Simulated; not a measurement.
# SbNiY, a composed functional: a self-consistent calculation at fixed positions

Program: an electronic-structure code (development build), plane waves with its own PAW datasets. The cell is a known structure type with other elements put in, then strained and with its atoms displaced. It was generated, and needn't be a real material.

## Input

Lengths are in Å, energies in eV and positions fractional. Keys for the starting density, mixing and convergence are left out.

```yaml
crystal:
  lattice:
    - [-0.012432, 3.1065, 3.123833]
    - [3.065398, 0.006753, 3.104648]
    - [3.074361, 3.096278, -0.00221]
  atoms:
    - { symbol: Sb, position: [0.973884, 0.012579, 0.019718], spin: 0.0 }
    - { symbol: Ni, position: [0.240418, 0.251223, 0.249875], spin: 2.0 }
    - { symbol: "Y", position: [0.503564, 0.500541, 0.503626], spin: 0.0 }
kpoints:
  mp_grid: { grid: [3, 3, 3], shift: [0, 0, 0] }
magnetization:
  spin_polarized: true
scf:
  occupations: { method: fermi_dirac, width: 0.0159 }
hamiltonian:
  pseudopotentials: { kind: paw }
  xc: { preset: r2scan0, exx: 0.238 }
basis:
  ecutwfc: 500
```

## Result

The hybrid ran on the mesh above. Its free energy and density were then corrected to a 5×5×5 mesh, by adding the change that an r2SCAN run showed between the two meshes.

- Free energy: -16203.9485 eV per cell, -5401.3162 eV per atom (its zero depends on the PAW datasets)
- Valence electrons: 44
- k-points at the start of the run: 14
- Spin: collinear, with every site's spin moment under 0.01 μB

Electrons near each atom are the smooth valence density's integral over a sphere (radii in Å: Sb 1.40, Ni 1.38, Y 1.40). The spheres may overlap, only waves up to 11 Å⁻¹ are summed, and the values aren't ionic charges.

| Atom | Electrons |
|---|---|
| Sb 1 | 13.35 |
| Ni 2 | 18.05 |
| Y 3 | 8.99 |

Long-wave Fourier components of the smooth valence density, as the integral over the cell of the density times exp(-iG·r), in electrons:

| h k l | d, Å | Re | Im |
|---|---|---|---|
| 1 0 0 | 3.591 | 4.66 | -13.0 |
| 0 0 1 | 3.576 | 3.82 | -16.0 |
| 1 1 1 | 3.572 | 3.09 | 14.7 |
| 0 1 0 | 3.562 | 3.74 | -15.6 |
| 1 1 0 | 3.115 | 0.65 | -0.09 |
| 1 0 1 | 3.098 | 0.64 | -0.73 |
| 0 1 1 | 3.076 | 0.38 | -1.88 |
| 2 1 1 | 2.203 | 21.1 | 1.87 |
| 1 0 -1 | 2.196 | 20.9 | 2.51 |
| 0 1 -1 | 2.191 | 21.1 | 0.26 |
| 1 -1 0 | 2.184 | 20.8 | 2.25 |
| 1 1 2 | 2.182 | 20.9 | -0.66 |
| 1 2 1 | 2.181 | 21.0 | -0.41 |
| 2 1 0 | 1.882 | 1.62 | 11.3 |

This state isn't known to be the ground state.
